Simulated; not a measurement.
# Sb3CuHf2, PBE: a self-consistent calculation at fixed positions

Program: an electronic-structure code (development build), plane waves with its own PAW datasets. The cell matches entry 1526691 of the Crystallography Open Database, at 1.023 times its volume per atom.

## Input

Lengths are in Å, energies in eV and positions fractional. Keys for the starting density, mixing and convergence are left out.

```yaml
crystal:
  lattice:
    - [3.951478, 0.0, 0.0]
    - [0.0, 3.951478, 0.0]
    - [0.0, 0.0, 8.660181]
  atoms:
    - { symbol: Sb, position: [0.5, 0.5, 0.0] }
    - { symbol: Cu, position: [0.0, 0.0, 0.0] }
    - { symbol: Hf, position: [0.0, 0.5, 0.734] }
    - { symbol: Hf, position: [0.5, 0.0, 0.266] }
    - { symbol: Sb, position: [0.0, 0.5, 0.382] }
    - { symbol: Sb, position: [0.5, 0.0, 0.618] }
kpoints:
  mp_grid: { grid: [5, 5, 2], shift: [0.0, 0.0, 0.5] }
magnetization:
  spin_polarized: false
scf:
  occupations: { method: fermi_dirac }
  lower_state_search: "off"
hamiltonian:
  pseudopotentials: { kind: paw }
  xc: pbe
basis:
  ecutwfc: 420
```

## Result

- Free energy: -57523.5099 eV per cell, -9587.2516 eV per atom (its zero depends on the PAW datasets)
- Energy extrapolated to zero smearing: -57523.4600 eV per cell
- Valence electrons: 116
- k-points at the start of the run: 6
- Spin: not polarised

Electrons near each atom are the smooth valence density's integral over a sphere (radii in Å: Sb 1.40, Cu 1.40, Hf 1.40). The spheres may overlap, only waves up to 11 Å⁻¹ are summed, and the values aren't ionic charges.

| Atom | Electrons |
|---|---|
| Sb 1 | 13.19 |
| Cu 2 | 18.44 |
| Hf 3 | 23.88 |
| Hf 4 | 23.88 |
| Sb 5 | 13.23 |
| Sb 6 | 13.23 |

Long-wave Fourier components of the smooth valence density, as its integral over the cell times exp(-iG·r), in electrons:

| h k l | d, Å | Re | Im |
|---|---|---|---|
| 0 0 1 | 8.660 | 6.77 | 0.00 |
| 0 0 2 | 4.330 | -11.2 | 0.00 |
| 0 1 0 | 3.951 | 5.32 | 0.00 |
| 1 0 0 | 3.951 | 5.32 | 0.00 |
| 0 1 1 | 3.595 | 5.47 | -24.5 |
| 0 1 -1 | 3.595 | 5.47 | 24.5 |
| 1 0 1 | 3.595 | 5.47 | 24.5 |
| 1 0 -1 | 3.595 | 5.47 | -24.5 |
| 0 1 2 | 2.919 | 5.71 | -10.5 |
| 0 1 -2 | 2.919 | 5.71 | 10.5 |
| 1 0 2 | 2.919 | 5.71 | 10.5 |
| 1 0 -2 | 2.919 | 5.71 | -10.5 |
| 0 0 3 | 2.887 | 43.4 | 0.00 |
| 1 1 0 | 2.794 | -27.2 | 0.00 |

This state isn't known to be the ground state.
